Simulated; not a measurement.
# Tl2CdGeSe4, r2SCAN: a self-consistent calculation at fixed positions

Program: an electronic-structure code (development build), plane waves with its own PAW datasets. The cell is a known structure type with other elements put in, at an estimated volume. It was generated, and needn't be a real material.

## Input

Lengths are in Å, energies in eV and positions fractional. Keys for the starting density, mixing and convergence are left out.

```yaml
crystal:
  lattice:
    - [-4.004718, 4.004718, 3.381258]
    - [4.004718, -4.004718, 3.381258]
    - [4.004718, 4.004718, -3.381258]
  atoms:
    - { symbol: Tl, position: [0.5, 0.0, 0.5] }
    - { symbol: Tl, position: [0.0, 0.5, 0.5] }
    - { symbol: Cd, position: [0.5, 0.5, 0.0] }
    - { symbol: Ge, position: [0.0, 0.0, 0.0] }
    - { symbol: Se, position: [0.94972, 0.94972, 0.34988] }
    - { symbol: Se, position: [0.05028, 0.40016, 0.0] }
    - { symbol: Se, position: [0.59984, 0.59984, 0.65012] }
    - { symbol: Se, position: [0.40016, 0.05028, 0.0] }
kpoints:
  mp_grid: { grid: [4, 4, 3], shift: [0.5, 0.5, 0.0] }
magnetization:
  spin_polarized: false
scf:
  occupations: { method: fermi_dirac }
  lower_state_search: "off"
hamiltonian:
  pseudopotentials: { kind: paw }
  xc: r2scan
basis:
  ecutwfc: 500
```

## Result

- Free energy: -57404.7749 eV per cell, -7175.5969 eV per atom (its zero depends on the PAW datasets)
- Energy extrapolated to zero smearing: -57404.7735 eV per cell
- Valence electrons: 124
- k-points at the start of the run: 16
- Spin: not polarised

Electrons near each atom are the smooth valence density's integral over a sphere (radii in Å: Tl 1.40, Cd 1.40, Ge 1.40, Se 1.40). The spheres may overlap, only waves up to 11 Å⁻¹ are summed, and the values aren't ionic charges.

| Atom | Electrons |
|---|---|
| Tl 1 | 11.14 |
| Tl 2 | 11.14 |
| Cd 3 | 18.64 |
| Ge 4 | 12.80 |
| Se 5 | 14.97 |
| Se 6 | 14.97 |
| Se 7 | 14.97 |
| Se 8 | 14.97 |

Long-wave Fourier components of the smooth valence density, as its integral over the cell times exp(-iG·r), in electrons:

| h k l | d, Å | Re | Im |
|---|---|---|---|
| 0 0 1 | 5.663 | 20.3 | 0.00 |
| 1 -1 0 | 5.663 | 20.3 | 0.00 |
| 0 1 0 | 5.167 | -1.30 | 0.00 |
| 0 1 -1 | 5.167 | -1.30 | 0.00 |
| 1 0 0 | 5.167 | -1.30 | 0.00 |
| 1 0 -1 | 5.167 | -1.30 | 0.00 |
| 1 -1 1 | 4.005 | 14.5 | 0.00 |
| 1 -1 -1 | 4.005 | 14.5 | 0.00 |
| 1 1 -1 | 3.381 | -4.60 | 0.00 |
| 0 1 1 | 3.165 | -5.95 | -32.2 |
| 0 1 -2 | 3.165 | -5.95 | -32.2 |
| 1 0 1 | 3.165 | -5.95 | -32.2 |
| 1 0 -2 | 3.165 | -5.95 | -32.2 |
| 1 -2 0 | 3.165 | -5.95 | -32.2 |

This state isn't known to be the ground state.
